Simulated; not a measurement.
# SnOYb3, PBE: a self-consistent calculation at fixed positions

Program: an electronic-structure code (development build), plane waves with its own PAW datasets. The cell matches entry 1535981 of the Crystallography Open Database, at 1.011 times its volume per atom.

## Input

Lengths are in Å, energies in eV and positions fractional. Keys for the starting density, mixing and convergence are left out.

```yaml
crystal:
  lattice:
    - [4.85488, 0.0, 0.0]
    - [0.0, 4.85488, 0.0]
    - [0.0, 0.0, 4.85488]
  atoms:
    - { symbol: Sn, position: [0.0, 0.0, 0.0] }
    - { symbol: O, position: [0.5, 0.5, 0.5] }
    - { symbol: Yb, position: [0.0, 0.5, 0.5] }
    - { symbol: Yb, position: [0.5, 0.0, 0.5] }
    - { symbol: Yb, position: [0.5, 0.5, 0.0] }
kpoints:
  mp_grid: { grid: [4, 4, 4], shift: [0.5, 0.5, 0.5] }
magnetization:
  spin_polarized: false
scf:
  occupations: { method: fermi_dirac }
  lower_state_search: "off"
hamiltonian:
  pseudopotentials: { kind: paw }
  xc: pbe
basis:
  ecutwfc: 420
```

## Result

- Free energy: -47982.0161 eV per cell, -9596.4032 eV per atom (its zero depends on the PAW datasets)
- Energy extrapolated to zero smearing: -47981.9501 eV per cell
- Valence electrons: 92
- k-points at the start of the run: 4
- Spin: not polarised

Electrons near each atom are the smooth valence density's integral over a sphere (radii in Å: Sn 1.40, O 0.95, Yb 1.40). The spheres may overlap, only waves up to 11 Å⁻¹ are summed, and the values aren't ionic charges.

| Atom | Electrons |
|---|---|
| Sn 1 | 12.29 |
| O 2 | 5.66 |
| Yb 3 | 22.11 |
| Yb 4 | 22.11 |
| Yb 5 | 22.11 |

Long-wave Fourier components of the smooth valence density, as its integral over the cell times exp(-iG·r), in electrons:

| h k l | d, Å | Re | Im |
|---|---|---|---|
| 0 0 1 | 4.855 | -14.4 | 0.00 |
| 0 1 0 | 4.855 | -14.4 | 0.00 |
| 1 0 0 | 4.855 | -14.4 | 0.00 |
| 0 1 1 | 3.433 | -3.75 | 0.00 |
| 0 1 -1 | 3.433 | -3.75 | 0.00 |
| 1 0 1 | 3.433 | -3.75 | 0.00 |
| 1 0 -1 | 3.433 | -3.75 | 0.00 |
| 1 1 0 | 3.433 | -3.75 | 0.00 |
| 1 -1 0 | 3.433 | -3.75 | 0.00 |
| 1 1 1 | 2.803 | 50.7 | 0.00 |
| 1 1 -1 | 2.803 | 50.7 | 0.00 |
| 1 -1 1 | 2.803 | 50.7 | 0.00 |
| 1 -1 -1 | 2.803 | 50.7 | 0.00 |
| 0 0 2 | 2.427 | 53.2 | 0.00 |

This state isn't known to be the ground state.
